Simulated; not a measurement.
# N2V4, PBE: a self-consistent calculation at fixed positions

Program: an electronic-structure code (development build), plane waves with its own PAW datasets. The cell is a known structure type with other elements put in, at an estimated volume. It was generated, and needn't be a real material.

## Input

Lengths are in Å, energies in eV and positions fractional. Keys for the starting density, mixing and convergence are left out.

```yaml
crystal:
  lattice:
    - [2.791783, 0.0, 0.0]
    - [0.0, 4.834915, 0.0]
    - [0.0, 0.0, 4.460987]
  atoms:
    - { symbol: "N", position: [0.0, 0.0, 0.0] }
    - { symbol: "N", position: [0.5, 0.5, 0.5] }
    - { symbol: V, position: [0.0, 0.351, 0.242], spin: 2.0 }
    - { symbol: V, position: [0.5, 0.149, 0.742], spin: 2.0 }
    - { symbol: V, position: [0.0, 0.649, 0.758], spin: 2.0 }
    - { symbol: V, position: [0.5, 0.851, 0.258], spin: 2.0 }
kpoints:
  mp_grid: { grid: [6, 4, 4], shift: [0.5, 0.0, 0.5] }
magnetization:
  spin_polarized: true
scf:
  occupations: { method: fermi_dirac, width: 0.0178 }
hamiltonian:
  pseudopotentials: { kind: paw }
  xc: pbe
basis:
  ecutwfc: 420
```

## Result

- Free energy: -12423.2721 eV per cell, -2070.5453 eV per atom (its zero depends on the PAW datasets)
- Energy extrapolated to zero smearing: -12423.2688 eV per cell
- Valence electrons: 62
- k-points at the start of the run: 18
- Spin: collinear, with every site's spin moment under 0.01 μB

Electrons near each atom are the smooth valence density's integral over a sphere (radii in Å: N 1.02, V 1.40). The spheres may overlap, only waves up to 11 Å⁻¹ are summed, and the values aren't ionic charges.

| Atom | Electrons |
|---|---|
| N 1 | 5.25 |
| N 2 | 5.25 |
| V 3 | 13.09 |
| V 4 | 13.09 |
| V 5 | 13.09 |
| V 6 | 13.09 |

Long-wave Fourier components of the smooth valence density, as its integral over the cell times exp(-iG·r), in electrons:

| h k l | d, Å | Re | Im |
|---|---|---|---|
| 0 1 1 | 3.279 | 5.93 | 0.00 |
| 0 1 -1 | 3.279 | 5.93 | 0.00 |
| 1 1 0 | 2.418 | -11.1 | 0.00 |
| 1 -1 0 | 2.418 | -11.1 | 0.00 |
| 0 2 0 | 2.417 | -2.73 | 0.00 |
| 1 0 1 | 2.367 | 6.69 | 0.00 |
| 1 0 -1 | 2.367 | 6.69 | 0.00 |
| 0 0 2 | 2.231 | -20.5 | 0.00 |
| 1 1 1 | 2.126 | -19.6 | 0.00 |
| 1 1 -1 | 2.126 | 19.6 | 0.00 |
| 1 -1 1 | 2.126 | 19.6 | 0.00 |
| 1 -1 -1 | 2.126 | -19.6 | 0.00 |
| 0 2 1 | 2.125 | 23.1 | 0.00 |
| 0 2 -1 | 2.125 | -23.1 | 0.00 |

This state isn't known to be the ground state.
